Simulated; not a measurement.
# Sr2Cu3S2I2, PBEsol: a self-consistent calculation at fixed positions

Program: an electronic-structure code (development build), plane waves with its own PAW datasets. The cell is a known structure type with other elements put in, at an estimated volume. It was generated, and needn't be a real material.

## Input

Lengths are in Å, energies in eV and positions fractional. Keys for the starting density, mixing and convergence are left out.

```yaml
crystal:
  lattice:
    - [0.0, 4.387685, 0.0]
    - [4.387685, 0.0, 0.0]
    - [2.193842, 2.193842, -10.19549]
  atoms:
    - { symbol: Sr, position: [0.5921, 0.5921, 0.8158] }
    - { symbol: Sr, position: [0.4079, 0.4079, 0.1842] }
    - { symbol: Cu, position: [0.0, 0.0, 0.0] }
    - { symbol: S, position: [0.171, 0.171, 0.658] }
    - { symbol: S, position: [0.829, 0.829, 0.342] }
    - { symbol: Cu, position: [0.25, 0.75, 0.5] }
    - { symbol: Cu, position: [0.75, 0.25, 0.5] }
    - { symbol: I, position: [0.0, 0.5, 0.0] }
    - { symbol: I, position: [0.5, 0.0, 0.0] }
kpoints:
  mp_grid: { grid: [4, 4, 2], shift: [0.5, 0.5, 0.0] }
magnetization:
  spin_polarized: true
  magnetic_field: -94.73
scf:
  occupations: { method: fermi_dirac }
hamiltonian:
  pseudopotentials: { kind: paw }
  xc: pbesol
basis:
  ecutwfc: 420
```

## Result

- Free energy: -43381.9573 eV per cell, -4820.2175 eV per atom (its zero depends on the PAW datasets)
- Energy extrapolated to zero smearing: -43381.9077 eV per cell
- Valence electrons: 123
- k-points at the start of the run: 12
- Spin: collinear, with every site's spin moment under 0.01 μB

Electrons near each atom are the smooth valence density's integral over a sphere (radii in Å: Sr 1.40, Cu 1.40, S 1.32, I 1.40). The spheres may overlap, only waves up to 11 Å⁻¹ are summed, and the values aren't ionic charges.

| Atom | Electrons |
|---|---|
| Sr 1 | 8.26 |
| Sr 2 | 8.26 |
| Cu 3 | 20.14 |
| S 4 | 5.09 |
| S 5 | 5.09 |
| Cu 6 | 18.11 |
| Cu 7 | 18.11 |
| I 8 | 15.88 |
| I 9 | 15.88 |

Long-wave Fourier components of the smooth valence density, as its integral over the cell times exp(-iG·r), in electrons:

| h k l | d, Å | Re | Im |
|---|---|---|---|
| 0 0 1 | 10.195 | 14.8 | 0.00 |
| 0 0 2 | 5.098 | 65.7 | 0.00 |
| 0 1 0 | 4.290 | 9.53 | 0.00 |
| 1 0 0 | 4.290 | 9.53 | 0.00 |
| 0 1 1 | 4.290 | 9.53 | 0.00 |
| 1 0 1 | 4.290 | 9.53 | 0.00 |
| 0 1 -1 | 3.686 | 10.5 | 0.00 |
| 1 0 -1 | 3.686 | 10.5 | 0.00 |
| 0 1 2 | 3.686 | 10.5 | 0.00 |
| 1 0 2 | 3.686 | 10.5 | 0.00 |
| 0 0 3 | 3.398 | 3.26 | 0.00 |
| 1 1 1 | 3.103 | -20.4 | 0.00 |
| 1 -1 0 | 3.103 | -20.4 | 0.00 |
| 0 1 3 | 2.987 | 26.4 | 0.00 |

This state isn't known to be the ground state.
